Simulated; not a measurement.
# Ni3Ti2, a composed functional: a self-consistent calculation at fixed positions

Program: an electronic-structure code (development build), plane waves with its own PAW datasets. The cell is a known structure type with other elements put in, at an estimated volume. It was generated, and needn't be a real material.

## Input

Lengths are in Å, energies in eV and positions fractional. Keys for the starting density, mixing and convergence are left out.

```yaml
crystal:
  lattice:
    - [0.0, 3.042621, 0.0]
    - [3.042621, 0.0, 0.0]
    - [1.521311, 1.521311, -6.764503]
  atoms:
    - { symbol: Ni, position: [0.2, 0.2, 0.6], spin: 2.0 }
    - { symbol: Ni, position: [0.8, 0.8, 0.4], spin: 2.0 }
    - { symbol: Ni, position: [0.0, 0.0, 0.0], spin: 2.0 }
    - { symbol: Ti, position: [0.4, 0.4, 0.2], spin: 1.0 }
    - { symbol: Ti, position: [0.6, 0.6, 0.8], spin: 1.0 }
kpoints:
  mp_grid: { grid: [6, 6, 3], shift: [0, 0, 0] }
magnetization:
  spin_polarized: true
scf:
  occupations: { method: fermi_dirac }
hamiltonian:
  pseudopotentials: { kind: paw }
  xc:
    exchange: pbe
    correlation: pbe
    exx: { coeff: 0.168, omega: 0.195 }
basis:
  ecutwfc: 420
```

## Result

- Free energy: -22515.0116 eV per cell, -4503.0023 eV per atom (its zero depends on the PAW datasets)
- Energy extrapolated to zero smearing: -22514.9666 eV per cell
- Valence electrons: 78
- k-points at the start of the run: 34
- Spin: collinear
- Total spin moment of the cell: about 1.0 μB

Electrons near each atom are the smooth valence density's integral over a sphere (radii in Å: Ni 1.38, Ti 1.40). The spheres may overlap, only waves up to 11 Å⁻¹ are summed, and the values aren't ionic charges. The spin moments are the program's own, from other spheres that don't overlap.

| Atom | Electrons | Spin moment, μB |
|---|---|---|
| Ni 1 | 17.91 | -0.07 |
| Ni 2 | 17.91 | -0.07 |
| Ni 3 | 18.04 | 0.52 |
| Ti 4 | 11.15 | 0.25 |
| Ti 5 | 11.15 | 0.25 |

Long-wave Fourier components of the smooth valence density, as its integral over the cell times exp(-iG·r), in electrons:

| h k l | d, Å | Re | Im |
|---|---|---|---|
| 0 0 1 | 6.764 | -3.90 | 0.00 |
| 0 0 2 | 3.382 | 10.4 | 0.00 |
| 0 1 0 | 2.969 | 10.4 | 0.00 |
| 1 0 0 | 2.969 | 10.4 | 0.00 |
| 0 1 1 | 2.969 | 10.4 | 0.00 |
| 1 0 1 | 2.969 | 10.4 | 0.00 |
| 0 1 2 | 2.522 | -3.91 | 0.00 |
| 0 1 -1 | 2.522 | -3.91 | 0.00 |
| 1 0 2 | 2.522 | -3.91 | 0.00 |
| 1 0 -1 | 2.522 | -3.91 | 0.00 |
| 0 0 3 | 2.255 | 9.87 | 0.00 |
| 1 1 1 | 2.151 | 43.7 | 0.00 |
| 1 -1 0 | 2.151 | 43.7 | 0.00 |
| 1 1 2 | 2.050 | -3.58 | 0.00 |

This state isn't known to be the ground state.
